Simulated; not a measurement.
# C3OH6, PBE: a self-consistent calculation at fixed positions

Program: an electronic-structure code (development build), plane waves with its own PAW datasets. The system is an isolated atom, molecule or cluster in a periodic box.

## Input

Lengths are in Å, energies in eV and positions fractional. Keys for the starting density, mixing and convergence are left out.

```yaml
crystal:
  lattice:
    - [12.550481, 0.0, 0.0]
    - [0.0, 15.227298, 0.0]
    - [0.0, 0.0, 14.00824]
  atoms:
    - { symbol: C, position: [0.50552128, 0.400374681, 0.55354546] }
    - { symbol: O, position: [0.434870419, 0.458015899, 0.484645927] }
    - { symbol: C, position: [0.507419231, 0.527816212, 0.452793817] }
    - { symbol: C, position: [0.518483419, 0.601598589, 0.503869534] }
    - { symbol: H, position: [0.450104911, 0.358424259, 0.579348464] }
    - { symbol: H, position: [0.565129581, 0.378082872, 0.51257548] }
    - { symbol: H, position: [0.530345218, 0.440976987, 0.610384116] }
    - { symbol: H, position: [0.537412748, 0.515481741, 0.389615884] }
    - { symbol: H, position: [0.564605976, 0.641575741, 0.475540168] }
    - { symbol: H, position: [0.480137479, 0.616946755, 0.567599323] }
kpoints:
  mp_grid: { grid: [1, 1, 1], shift: [0.0, 0.0, 0.0] }
magnetization:
  spin_polarized: false
scf:
  occupations: { method: fixed }
  lower_state_search: "off"
hamiltonian:
  pseudopotentials: { kind: paw }
  xc: pbe
basis:
  ecutwfc: 420
```

## Result

- Free energy: -1412.9719 eV per cell, -141.2972 eV per atom (its zero depends on the PAW datasets)
- Valence electrons: 24
- k-points at the start of the run: 1
- Spin: not polarised

Electrons near each atom are the smooth valence density's integral over a sphere (radii in Å: C 1.06, O 0.95, H 0.66). The spheres may overlap, only waves up to 11 Å⁻¹ are summed, and the values aren't ionic charges.

| Atom | Electrons |
|---|---|
| C 1 | 4.68 |
| O 2 | 5.76 |
| C 3 | 4.72 |
| C 4 | 4.81 |
| H 5 | 0.98 |
| H 6 | 1.00 |
| H 7 | 0.93 |
| H 8 | 1.03 |
| H 9 | 1.11 |
| H 10 | 0.92 |

Long-wave Fourier components of the smooth valence density, as its integral over the cell times exp(-iG·r), in electrons:

| h k l | d, Å | Re | Im |
|---|---|---|---|
| 0 1 0 | 15.227 | -20.5 | -1.10 |
| 0 0 1 | 14.008 | -22.4 | 0.41 |
| 1 0 0 | 12.550 | -22.5 | -0.96 |
| 0 1 1 | 10.309 | 20.4 | 0.96 |
| 0 1 -1 | 10.309 | 17.9 | 0.83 |
| 1 1 0 | 9.685 | 18.2 | 2.03 |
| 1 -1 0 | 9.685 | 20.2 | 0.15 |
| 1 0 1 | 9.348 | 21.0 | 0.56 |
| 1 0 -1 | 9.348 | 21.1 | 1.44 |
| 1 1 1 | 7.966 | -18.1 | -1.79 |
| 1 1 -1 | 7.966 | -15.9 | -2.00 |
| 1 -1 1 | 7.966 | -17.6 | -0.54 |
| 1 -1 -1 | 7.966 | -20.2 | -0.23 |
| 0 2 0 | 7.614 | 12.0 | 2.03 |

This state isn't known to be the ground state.
